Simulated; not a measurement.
# Rb2, r2SCAN: a self-consistent calculation at fixed positions

Program: an electronic-structure code (development build), plane waves with its own PAW datasets. The cell is a known structure type with other elements put in, at an estimated volume. It was generated, and needn't be a real material.

## Input

Lengths are in Å, energies in eV and positions fractional. Keys for the starting density, mixing and convergence are left out.

```yaml
crystal:
  lattice:
    - [1.835509, 3.179195, 0.0]
    - [-1.835509, 3.179195, 0.0]
    - [0.0, 0.0, 6.923087]
  atoms:
    - { symbol: Rb, position: [0.33333, 0.33334, 0.25] }
    - { symbol: Rb, position: [0.66666, 0.66667, 0.75] }
kpoints:
  mp_grid: { grid: [6, 6, 3], shift: [0.0, 0.0, 0.0] }
magnetization:
  spin_polarized: false
scf:
  occupations: { method: fermi_dirac }
  lower_state_search: "off"
hamiltonian:
  pseudopotentials: { kind: paw }
  xc: r2scan
basis:
  ecutwfc: 500
```

## Result

- Free energy: -6554.2376 eV per cell, -3277.1188 eV per atom (its zero depends on the PAW datasets)
- Energy extrapolated to zero smearing: -6554.1935 eV per cell
- Valence electrons: 18
- k-points at the start of the run: 14
- Spin: not polarised

Electrons near each atom are the smooth valence density's integral over a sphere (radii in Å: Rb 1.40). The spheres may overlap, only waves up to 11 Å⁻¹ are summed, and the values aren't ionic charges.

| Atom | Electrons |
|---|---|
| Rb 1 | 7.52 |
| Rb 2 | 7.52 |

Long-wave Fourier components of the smooth valence density, as its integral over the cell times exp(-iG·r), in electrons:

| h k l | d, Å | Re | Im |
|---|---|---|---|
| 0 0 2 | 3.462 | -9.53 | 0.00 |
| 0 1 0 | 3.179 | -4.37 | 0.00 |
| 1 0 0 | 3.179 | -4.37 | 0.00 |
| 1 1 0 | 3.179 | -4.37 | 0.00 |
| 0 1 1 | 2.889 | -6.83 | 0.00 |
| 0 1 -1 | 2.889 | 6.83 | 0.00 |
| 1 0 1 | 2.889 | -6.83 | 0.00 |
| 1 0 -1 | 2.889 | 6.83 | 0.00 |
| 1 1 1 | 2.889 | 6.83 | 0.00 |
| 1 1 -1 | 2.889 | -6.83 | 0.00 |
| 0 1 2 | 2.341 | 2.79 | 0.00 |
| 0 1 -2 | 2.341 | 2.79 | 0.00 |
| 1 0 2 | 2.341 | 2.79 | 0.00 |
| 1 0 -2 | 2.341 | 2.79 | 0.00 |

This state isn't known to be the ground state.
